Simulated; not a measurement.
# Cs2Br2, PBE: a self-consistent calculation at fixed positions

Program: an electronic-structure code (development build), plane waves with its own PAW datasets. The cell is strained, with displaced atoms. It was generated, and needn't be a real material.

## Input

Lengths are in Å, energies in eV and positions fractional. Keys for the starting density, mixing and convergence are left out.

```yaml
crystal:
  lattice:
    - [8.609839, -0.011821, 0.031669]
    - [-0.005911, 4.284114, -0.018476]
    - [0.015835, -0.018476, 4.33391]
  atoms:
    - { symbol: Cs, position: [0.007179, 0.992051, 0.007097] }
    - { symbol: Cs, position: [0.498726, 0.979914, 0.979308] }
    - { symbol: Br, position: [0.242078, 0.527244, 0.515264] }
    - { symbol: Br, position: [0.739957, 0.482981, 0.484259] }
kpoints:
  mp_grid: { grid: [2, 4, 4], shift: [0.0, 0.5, 0.0] }
magnetization:
  spin_polarized: false
scf:
  occupations: { method: fermi_dirac }
  lower_state_search: "off"
hamiltonian:
  pseudopotentials: { kind: paw }
  xc: pbe
basis:
  ecutwfc: 420
```

## Result

- Free energy: -16914.9082 eV per cell, -4228.7270 eV per atom (its zero depends on the PAW datasets)
- Energy extrapolated to zero smearing: -16914.9082 eV per cell
- Valence electrons: 32
- k-points at the start of the run: 16
- Spin: not polarised

Electrons near each atom are the smooth valence density's integral over a sphere (radii in Å: Cs 1.40, Br 1.40). The spheres may overlap, only waves up to 11 Å⁻¹ are summed, and the values aren't ionic charges.

| Atom | Electrons |
|---|---|
| Cs 1 | 6.69 |
| Cs 2 | 6.69 |
| Br 3 | 6.09 |
| Br 4 | 6.08 |

Long-wave Fourier components of the smooth valence density, as its integral over the cell times exp(-iG·r), in electrons:

| h k l | d, Å | Re | Im |
|---|---|---|---|
| 1 0 0 | 8.610 | -0.10 | -0.40 |
| 0 0 1 | 4.334 | 0.67 | 0.42 |
| 2 0 0 | 4.305 | 0.70 | -1.44 |
| 0 1 0 | 4.284 | 0.71 | 1.19 |
| 1 0 1 | 3.882 | 0.91 | -0.98 |
| 1 0 -1 | 3.860 | -0.74 | 0.50 |
| 1 -1 0 | 3.840 | -1.11 | 0.00 |
| 1 1 0 | 3.831 | 1.26 | -0.55 |
| 2 0 1 | 3.065 | 12.1 | 0.72 |
| 0 1 -1 | 3.060 | 12.2 | 0.08 |
| 2 0 -1 | 3.043 | 12.0 | 0.18 |
| 2 -1 0 | 3.041 | 11.9 | 0.09 |
| 0 1 1 | 3.034 | 11.8 | 0.61 |
| 2 1 0 | 3.033 | 11.9 | 0.78 |

This state isn't known to be the ground state.
